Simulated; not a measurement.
# Bi2O9PbNb2, r2SCAN: a self-consistent calculation at fixed positions

Program: an electronic-structure code (development build), plane waves with its own PAW datasets. The cell is a slab in vacuum. It was generated, and needn't be a real material.

## Input

Lengths are in Å, energies in eV and positions fractional. Keys for the starting density, mixing and convergence are left out.

```yaml
crystal:
  lattice:
    - [4.031353, 0.0, 0.0]
    - [-2.545915, 13.037983, 0.0]
    - [0.0, 0.0, 20.4458678]
  atoms:
    - { symbol: Bi, position: [0.227921, 0.440134, 0.53360967] }
    - { symbol: Bi, position: [0.778954, 0.597657, 0.41573193] }
    - { symbol: O, position: [0.27565, 0.513241, 0.42403066] }
    - { symbol: O, position: [0.514912, 0.023875, 0.47601039] }
    - { symbol: Pb, position: [0.049823, 0.049335, 0.57199774] }
    - { symbol: O, position: [0.101782, 0.184725, 0.45175875] }
    - { symbol: O, position: [0.486337, 0.877908, 0.58426807] }
    - { symbol: Nb, position: [0.435714, 0.848904, 0.49027388] }
    - { symbol: Nb, position: [0.621874, 0.189927, 0.45964304] }
    - { symbol: O, position: [0.357361, 0.68638, 0.50987827] }
    - { symbol: O, position: [0.696975, 0.356833, 0.43712553] }
    - { symbol: O, position: [0.928868, 0.848819, 0.48964348] }
    - { symbol: O, position: [0.670217, 0.224961, 0.54718605] }
    - { symbol: O, position: [0.776758, 0.533386, 0.5257232] }
kpoints:
  mp_grid: { grid: [5, 2, 1], shift: [0.0, 0.5, 0.0] }
magnetization:
  spin_polarized: false
scf:
  occupations: { method: methfessel_paxton, width: 0.0603 }
  lower_state_search: "off"
hamiltonian:
  pseudopotentials: { kind: paw }
  xc: r2scan
efield:
  axis: 3
  dipole_correction: true
basis:
  ecutwfc: 500
```

## Result

- Free energy: -50981.6560 eV per cell, -3641.5469 eV per atom (its zero depends on the PAW datasets)
- Energy extrapolated to zero smearing: -50981.6560 eV per cell
- Valence electrons: 124
- k-points at the start of the run: 5
- Spin: not polarised

Electrons near each atom are the smooth valence density's integral over a sphere (radii in Å: Bi 1.40, O 0.95, Pb 1.40, Nb 1.40). The spheres may overlap, only waves up to 11 Å⁻¹ are summed, and the values aren't ionic charges.

| Atom | Electrons |
|---|---|
| Bi 1 | 12.41 |
| Bi 2 | 12.52 |
| O 3 | 5.57 |
| O 4 | 5.58 |
| Pb 5 | 11.62 |
| O 6 | 5.71 |
| O 7 | 5.52 |
| Nb 8 | 11.34 |
| Nb 9 | 11.55 |
| O 10 | 5.44 |
| O 11 | 5.44 |
| O 12 | 5.70 |
| O 13 | 5.64 |
| O 14 | 5.52 |

Long-wave Fourier components of the smooth valence density, as its integral over the cell times exp(-iG·r), in electrons:

| h k l | d, Å | Re | Im |
|---|---|---|---|
| 0 0 1 | 20.446 | -116 | -4.31 |
| 0 1 0 | 13.038 | -1.46 | -3.19 |
| 0 1 1 | 10.993 | 1.19 | 13.8 |
| 0 1 -1 | 10.993 | 0.32 | -7.49 |
| 0 0 2 | 10.223 | 93.4 | 7.33 |
| 0 1 2 | 8.045 | 0.76 | -19.7 |
| 0 1 -2 | 8.045 | 1.33 | 14.0 |
| 0 0 3 | 6.815 | -63.3 | -8.34 |
| 0 2 0 | 6.519 | 11.4 | -5.37 |
| 0 2 1 | 6.211 | -16.6 | 7.16 |
| 0 2 -1 | 6.211 | -2.60 | 0.61 |
| 0 1 3 | 6.040 | -3.86 | 17.7 |
| 0 1 -3 | 6.040 | -2.56 | -14.5 |
| 0 2 2 | 5.497 | 16.4 | -6.29 |

This state isn't known to be the ground state.
